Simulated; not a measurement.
# Dy2As4NiCu, r2SCAN +U: a self-consistent calculation at fixed positions

Program: an electronic-structure code (development build), plane waves with its own PAW datasets. The cell is a crystal's, with a point defect. It was generated, and needn't be a real material.

## Input

Lengths are in Å, energies in eV and positions fractional. Keys for the starting density, mixing and convergence are left out.

```yaml
crystal:
  lattice:
    - [3.967356, -0.025353, 0.074083]
    - [-0.025353, 3.703394, 0.055481]
    - [0.187821, 0.140659, 9.683937]
  atoms:
    - { symbol: Dy, position: [0.295412, 0.26275, 0.225029] }
    - { symbol: Dy, position: [0.715307, 0.751613, 0.766] }
    - { symbol: As, position: [0.793111, 0.22588, 0.012913] }
    - { symbol: As, position: [0.160168, 0.812911, 0.014183] }
    - { symbol: As, position: [0.67277, 0.777396, 0.334134] }
    - { symbol: As, position: [0.291755, 0.274264, 0.636433] }
    - { symbol: Ni, position: [0.780993, 0.191548, 0.501152] }
    - { symbol: Cu, position: [0.251165, 0.764675, 0.497352] }
kpoints:
  mp_grid: { grid: [5, 5, 2], shift: [0.0, 0.5, 0.0] }
magnetization:
  spin_polarized: false
scf:
  occupations: { method: fermi_dirac, width: 0.1006 }
hamiltonian:
  pseudopotentials: { kind: paw }
  xc: r2scan
  hubbard:
    projectors: atomic
    sites:
      - { species: Cu, l: d, u_eff: 1.14 }
      - { species: Dy, l: f, u_eff: 2.62 }
      - { species: Ni, l: d, u_eff: 1.98 }
basis:
  ecutwfc: 500
```

## Result

- Free energy: -53163.4105 eV per cell, -6645.4263 eV per atom (its zero depends on the PAW datasets)
- Energy extrapolated to zero smearing: -53163.2824 eV per cell
- Valence electrons: 137
- k-points at the start of the run: 26
- Spin: not polarised

Electrons near each atom are the smooth valence density's integral over a sphere (radii in Å: Dy 1.40, As 1.40, Ni 1.38, Cu 1.40). The spheres may overlap, only waves up to 11 Å⁻¹ are summed, and the values aren't ionic charges.

| Atom | Electrons |
|---|---|
| Dy 1 | 18.10 |
| Dy 2 | 17.90 |
| As 3 | 14.52 |
| As 4 | 14.52 |
| As 5 | 14.47 |
| As 6 | 14.52 |
| Ni 7 | 17.91 |
| Cu 8 | 19.08 |

Eigenvalues of the Hubbard occupation matrices (for one spin):

- Dy 1 4f: 0.01 0.03 0.73 0.99 1.00 1.00 1.00
- Dy 2 4f: 0.01 0.01 0.77 0.99 1.00 1.00 1.00
- Ni 7 3d: 0.88 0.90 0.93 0.94 0.95
- Cu 8 3d: 0.97 0.97 0.99 0.99 0.99

Long-wave Fourier components of the smooth valence density, as its integral over the cell times exp(-iG·r), in electrons:

| h k l | d, Å | Re | Im |
|---|---|---|---|
| 0 0 1 | 9.675 | -19.1 | -4.04 |
| 0 0 2 | 4.838 | 18.4 | -7.24 |
| 1 0 0 | 3.965 | -3.81 | -0.55 |
| 1 0 1 | 3.719 | -0.96 | 6.41 |
| 0 1 0 | 3.702 | 12.2 | 1.11 |
| 1 0 -1 | 3.620 | 20.7 | 1.33 |
| 0 1 1 | 3.493 | -10.3 | -3.86 |
| 0 1 -1 | 3.424 | 8.56 | 0.47 |
| 0 0 3 | 3.225 | 0.59 | -0.95 |
| 1 0 2 | 3.126 | -3.70 | -5.99 |
| 1 0 -2 | 3.010 | 42.3 | -1.09 |
| 0 1 2 | 2.983 | -13.7 | -0.40 |
| 0 1 -2 | 2.898 | 36.5 | -5.02 |
| 1 -1 0 | 2.725 | 0.72 | 6.89 |

This state isn't known to be the ground state.
